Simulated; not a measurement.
# Au2Tl2Cl8, r2SCAN: a self-consistent calculation at fixed positions

Program: an electronic-structure code (development build), plane waves with its own PAW datasets. The cell is a slab in vacuum. It was generated, and needn't be a real material.

## Input

Lengths are in Å, energies in eV and positions fractional. Keys for the starting density, mixing and convergence are left out.

```yaml
crystal:
  lattice:
    - [5.800348, 0.0, 0.0]
    - [-2.883836, 6.256143, 0.0]
    - [0.0, 0.0, 21.885919]
  atoms:
    - { symbol: Au, position: [0.034173, 0.550026, 0.046344] }
    - { symbol: Au, position: [0.644859, 0.777364, 0.277436] }
    - { symbol: Tl, position: [0.27375, 0.132156, 0.17059] }
    - { symbol: Tl, position: [0.962419, 0.378403, 0.386619] }
    - { symbol: Cl, position: [0.816652, 0.201993, 0.076058] }
    - { symbol: Cl, position: [0.790864, 0.120228, 0.240941] }
    - { symbol: Cl, position: [0.190091, 0.888404, 0.013819] }
    - { symbol: Cl, position: [0.463167, 0.435736, 0.312719] }
    - { symbol: Cl, position: [0.790641, 0.682356, 0.114878] }
    - { symbol: Cl, position: [0.302515, 0.681078, 0.213373] }
    - { symbol: Cl, position: [0.477187, 0.88646, 0.439118] }
    - { symbol: Cl, position: [0.989534, 0.870847, 0.336114] }
kpoints:
  mp_grid: { grid: [4, 3, 1], shift: [0.5, 0.0, 0.0] }
magnetization:
  spin_polarized: false
scf:
  occupations: { method: gaussian, width: 0.0222 }
  lower_state_search: "off"
hamiltonian:
  pseudopotentials: { kind: paw }
  xc: r2scan
basis:
  ecutwfc: 500
```

## Result

- Free energy: -57917.9661 eV per cell, -4826.4972 eV per atom (its zero depends on the PAW datasets)
- Energy extrapolated to zero smearing: -57917.9606 eV per cell
- Valence electrons: 120
- k-points at the start of the run: 6
- Spin: not polarised

Electrons near each atom are the smooth valence density's integral over a sphere (radii in Å: Au 1.40, Tl 1.40, Cl 1.28). The spheres may overlap, only waves up to 11 Å⁻¹ are summed, and the values aren't ionic charges.

| Atom | Electrons |
|---|---|
| Au 1 | 17.81 |
| Au 2 | 18.07 |
| Tl 3 | 11.08 |
| Tl 4 | 11.06 |
| Cl 5 | 6.22 |
| Cl 6 | 6.23 |
| Cl 7 | 6.23 |
| Cl 8 | 6.24 |
| Cl 9 | 6.05 |
| Cl 10 | 6.22 |
| Cl 11 | 6.03 |
| Cl 12 | 6.24 |

Long-wave Fourier components of the smooth valence density, as the integral over the cell of the density times exp(-iG·r), in electrons:

| h k l | d, Å | Re | Im |
|---|---|---|---|
| 0 0 1 | 21.886 | 18.7 | -80.3 |
| 0 0 2 | 10.943 | -11.0 | -3.74 |
| 0 0 3 | 7.295 | 22.1 | -12.7 |
| 0 1 0 | 6.256 | -4.30 | 17.1 |
| 0 1 1 | 6.015 | 4.65 | 1.45 |
| 0 1 -1 | 6.015 | -17.6 | 3.88 |
| 0 0 4 | 5.471 | 8.55 | -20.2 |
| 0 1 2 | 5.431 | -15.5 | -5.02 |
| 0 1 -2 | 5.431 | -8.38 | -4.46 |
| 1 0 0 | 5.268 | 13.9 | 5.24 |
| 1 -1 0 | 5.257 | -11.1 | 9.32 |
| 1 0 1 | 5.121 | 26.0 | -7.71 |
| 1 0 -1 | 5.121 | 8.93 | -8.79 |
| 1 -1 1 | 5.112 | 1.66 | -21.7 |

This state isn't known to be the ground state.
